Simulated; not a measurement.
# YbSi2, PBE: a self-consistent calculation at fixed positions

Program: an electronic-structure code (development build), plane waves with its own PAW datasets. The cell matches entry 1540298 of the Crystallography Open Database, at 0.978 times its volume per atom.

## Input

Lengths are in Å, energies in eV and positions fractional. Keys for the starting density, mixing and convergence are left out.

```yaml
crystal:
  lattice:
    - [1.871279, 3.241149, 0.0]
    - [-1.871279, 3.241149, 0.0]
    - [0.0, 0.0, 4.067092]
  atoms:
    - { symbol: Yb, position: [0.0, 0.0, 0.0] }
    - { symbol: Si, position: [0.3333, 0.3334, 0.5] }
    - { symbol: Si, position: [0.6666, 0.6667, 0.5] }
kpoints:
  mp_grid: { grid: [6, 6, 5], shift: [0.0, 0.0, 0.0] }
magnetization:
  spin_polarized: false
scf:
  occupations: { method: fermi_dirac }
  lower_state_search: "off"
hamiltonian:
  pseudopotentials: { kind: paw }
  xc: pbe
basis:
  ecutwfc: 420
```

## Result

- Free energy: -15067.4736 eV per cell, -5022.4912 eV per atom (its zero depends on the PAW datasets)
- Energy extrapolated to zero smearing: -15067.4425 eV per cell
- Valence electrons: 32
- k-points at the start of the run: 39
- Spin: not polarised

Electrons near each atom are the smooth valence density's integral over a sphere (radii in Å: Yb 1.40, Si 1.40). The spheres may overlap, only waves up to 11 Å⁻¹ are summed, and the values aren't ionic charges.

| Atom | Electrons |
|---|---|
| Yb 1 | 22.26 |
| Si 2 | 4.10 |
| Si 3 | 4.10 |

Long-wave Fourier components of the smooth valence density, as its integral over the cell times exp(-iG·r), in electrons:

| h k l | d, Å | Re | Im |
|---|---|---|---|
| 0 0 1 | 4.067 | 15.0 | 0.00 |
| 0 1 0 | 3.241 | 15.8 | 0.00 |
| 1 0 0 | 3.241 | 15.8 | 0.00 |
| 1 1 0 | 3.241 | 15.8 | 0.00 |
| 0 1 1 | 2.535 | 15.3 | 0.00 |
| 0 1 -1 | 2.535 | 15.3 | 0.00 |
| 1 0 1 | 2.535 | 15.3 | 0.00 |
| 1 0 -1 | 2.535 | 15.3 | 0.00 |
| 1 1 1 | 2.535 | 15.3 | 0.00 |
| 1 1 -1 | 2.535 | 15.3 | 0.00 |
| 0 0 2 | 2.034 | 12.2 | 0.00 |
| 1 -1 0 | 1.871 | 10.8 | 0.00 |
| 1 2 0 | 1.871 | 10.8 | 0.00 |
| 2 1 0 | 1.871 | 10.8 | 0.00 |

This state isn't known to be the ground state.
